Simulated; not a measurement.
# Se6Ga4, a composed functional: a self-consistent calculation at fixed positions

Program: an electronic-structure code (development build), plane waves with its own PAW datasets. The cell matches entry 2020137 of the Crystallography Open Database, at 1.017 times its volume per atom.

## Input

Lengths are in Å, energies in eV and positions fractional. Keys for the starting density, mixing and convergence are left out.

```yaml
crystal:
  lattice:
    - [-6.696951, 0.0, 0.0]
    - [2.082802, -6.364828, 0.0]
    - [3.348475, 0.0, 5.857318]
  atoms:
    - { symbol: Se, position: [0.8983, 0.8927, 0.5144] }
    - { symbol: Se, position: [0.3839, 0.3927, 0.4856] }
    - { symbol: Se, position: [0.586, 0.8884, 0.8364] }
    - { symbol: Se, position: [0.7496, 0.3884, 0.1636] }
    - { symbol: Ga, position: [0.2733, 0.0033, 0.4864] }
    - { symbol: Ga, position: [0.7869, 0.5033, 0.5136] }
    - { symbol: Ga, position: [0.5798, 0.0, 0.1596] }
    - { symbol: Ga, position: [0.4202, 0.5, 0.8404] }
    - { symbol: Se, position: [0.2105, 0.8632, 0.1586] }
    - { symbol: Se, position: [0.0519, 0.3632, 0.8414] }
kpoints:
  mp_grid: { grid: [2, 2, 2], shift: [0, 0, 0] }
magnetization:
  spin_polarized: false
scf:
  occupations: { method: fermi_dirac }
hamiltonian:
  pseudopotentials: { kind: paw }
  xc: { preset: r2scan0, exx: 0.12 }
basis:
  ecutwfc: 500
```

## Result

The hybrid ran on the mesh above. Its free energy and density were then corrected to a 3×3×3 mesh, by adding the change that an r2SCAN run showed between the two meshes.

- Free energy: -48032.6909 eV per cell, -4803.2691 eV per atom (its zero depends on the PAW datasets)
- Valence electrons: 148
- k-points at the start of the run: 6
- Spin: not polarised

Electrons near each atom are the smooth valence density's integral over a sphere (radii in Å: Se 1.40, Ga 1.40). The spheres may overlap, only waves up to 11 Å⁻¹ are summed, and the values aren't ionic charges.

| Atom | Electrons |
|---|---|
| Se 1 | 15.10 |
| Se 2 | 15.10 |
| Se 3 | 15.09 |
| Se 4 | 15.09 |
| Ga 5 | 12.10 |
| Ga 6 | 12.10 |
| Ga 7 | 12.08 |
| Ga 8 | 12.08 |
| Se 9 | 15.08 |
| Se 10 | 15.08 |

Long-wave Fourier components of the smooth valence density, as its integral over the cell times exp(-iG·r), in electrons:

| h k l | d, Å | Re | Im |
|---|---|---|---|
| 0 0 1 | 5.857 | -8.57 | 0.00 |
| 1 0 0 | 5.593 | -13.3 | 1.84 |
| 1 0 -1 | 5.593 | -13.3 | 1.84 |
| 1 -1 -1 | 4.921 | 2.63 | 6.80 |
| 1 -1 0 | 4.921 | -2.63 | -6.80 |
| 0 1 1 | 4.310 | 0.77 | -15.0 |
| 0 1 -1 | 4.310 | -0.77 | 15.0 |
| 1 1 0 | 3.727 | -2.73 | -8.99 |
| 1 1 -1 | 3.727 | 2.73 | 8.99 |
| 1 0 -2 | 3.328 | -4.77 | 2.23 |
| 1 0 1 | 3.328 | -4.77 | 2.23 |
| 2 0 -1 | 3.182 | 18.0 | -71.2 |
| 0 2 0 | 3.182 | 42.8 | 66.0 |
| 1 -1 1 | 3.169 | -63.9 | 43.2 |

This state isn't known to be the ground state.
